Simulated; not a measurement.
# Ca4Si3Mg5, a composed functional: a self-consistent calculation at fixed positions

Program: an electronic-structure code (development build), plane waves with its own PAW datasets. The cell is a crystal's, with a point defect. It was generated, and needn't be a real material.

## Input

Lengths are in Å, energies in eV and positions fractional. Keys for the starting density, mixing and convergence are left out.

```yaml
crystal:
  lattice:
    - [7.238549, 0.007214, -0.12964]
    - [0.004273, 4.3451, 0.007181]
    - [-0.144203, 0.013487, 8.165536]
  atoms:
    - { symbol: Ca, position: [0.95192, 0.237936, 0.681842] }
    - { symbol: Ca, position: [0.460187, 0.823476, 0.214375] }
    - { symbol: Ca, position: [0.523109, 0.282986, 0.819145] }
    - { symbol: Ca, position: [0.003922, 0.767194, 0.332449] }
    - { symbol: Si, position: [0.299487, 0.219925, 0.428148] }
    - { symbol: Si, position: [0.26064, 0.721957, 0.854036] }
    - { symbol: Si, position: [0.817129, 0.230499, 0.126798] }
    - { symbol: Mg, position: [0.724233, 0.782011, 0.619445] }
    - { symbol: Mg, position: [0.167387, 0.247552, 0.050451] }
    - { symbol: Mg, position: [0.349256, 0.660236, 0.557571] }
    - { symbol: Mg, position: [0.677047, 0.328642, 0.437998] }
    - { symbol: Mg, position: [0.877194, 0.741227, 0.951269] }
kpoints:
  mp_grid: { grid: [3, 4, 3], shift: [0.0, 0.5, 0.5] }
magnetization:
  spin_polarized: false
scf:
  occupations: { method: gaussian, width: 0.0568 }
  lower_state_search: "off"
hamiltonian:
  pseudopotentials: { kind: paw }
  xc:
    exchange: { pbe: { weight: 1.0, kappa: 0.876, mu: 0.249 } }
    correlation: pbesol
basis:
  ecutwfc: 420
```

## Result

- Free energy: -18894.2626 eV per cell, -1574.5219 eV per atom (its zero depends on the PAW datasets)
- Energy extrapolated to zero smearing: -18894.2587 eV per cell
- Valence electrons: 102
- k-points at the start of the run: 18
- Spin: not polarised

Electrons near each atom are the smooth valence density's integral over a sphere (radii in Å: Ca 1.40, Si 1.40, Mg 1.40). The spheres may overlap, only waves up to 11 Å⁻¹ are summed, and the values aren't ionic charges.

| Atom | Electrons |
|---|---|
| Ca 1 | 8.63 |
| Ca 2 | 8.53 |
| Ca 3 | 8.58 |
| Ca 4 | 8.55 |
| Si 5 | 3.44 |
| Si 6 | 3.28 |
| Si 7 | 3.30 |
| Mg 8 | 9.30 |
| Mg 9 | 9.03 |
| Mg 10 | 9.40 |
| Mg 11 | 9.20 |
| Mg 12 | 9.09 |

Long-wave Fourier components of the smooth valence density, as its integral over the cell times exp(-iG·r), in electrons:

| h k l | d, Å | Re | Im |
|---|---|---|---|
| 0 0 1 | 8.162 | -7.50 | 4.65 |
| 1 0 0 | 7.235 | 0.33 | 6.48 |
| 1 0 -1 | 5.512 | 15.8 | -5.64 |
| 1 0 1 | 5.321 | 1.72 | -7.68 |
| 0 1 0 | 4.345 | -3.62 | 4.80 |
| 0 0 2 | 4.081 | 7.17 | -3.12 |
| 0 1 1 | 3.841 | 9.95 | -10.0 |
| 0 1 -1 | 3.830 | 0.26 | -1.62 |
| 1 1 0 | 3.728 | 1.30 | 0.95 |
| 1 -1 0 | 3.722 | 5.30 | 0.32 |
| 2 0 0 | 3.618 | 0.97 | 7.14 |
| 1 0 -2 | 3.610 | 7.19 | -1.29 |
| 1 0 2 | 3.502 | 0.09 | -0.96 |
| 1 -1 -1 | 3.413 | 13.4 | -10.9 |

This state isn't known to be the ground state.
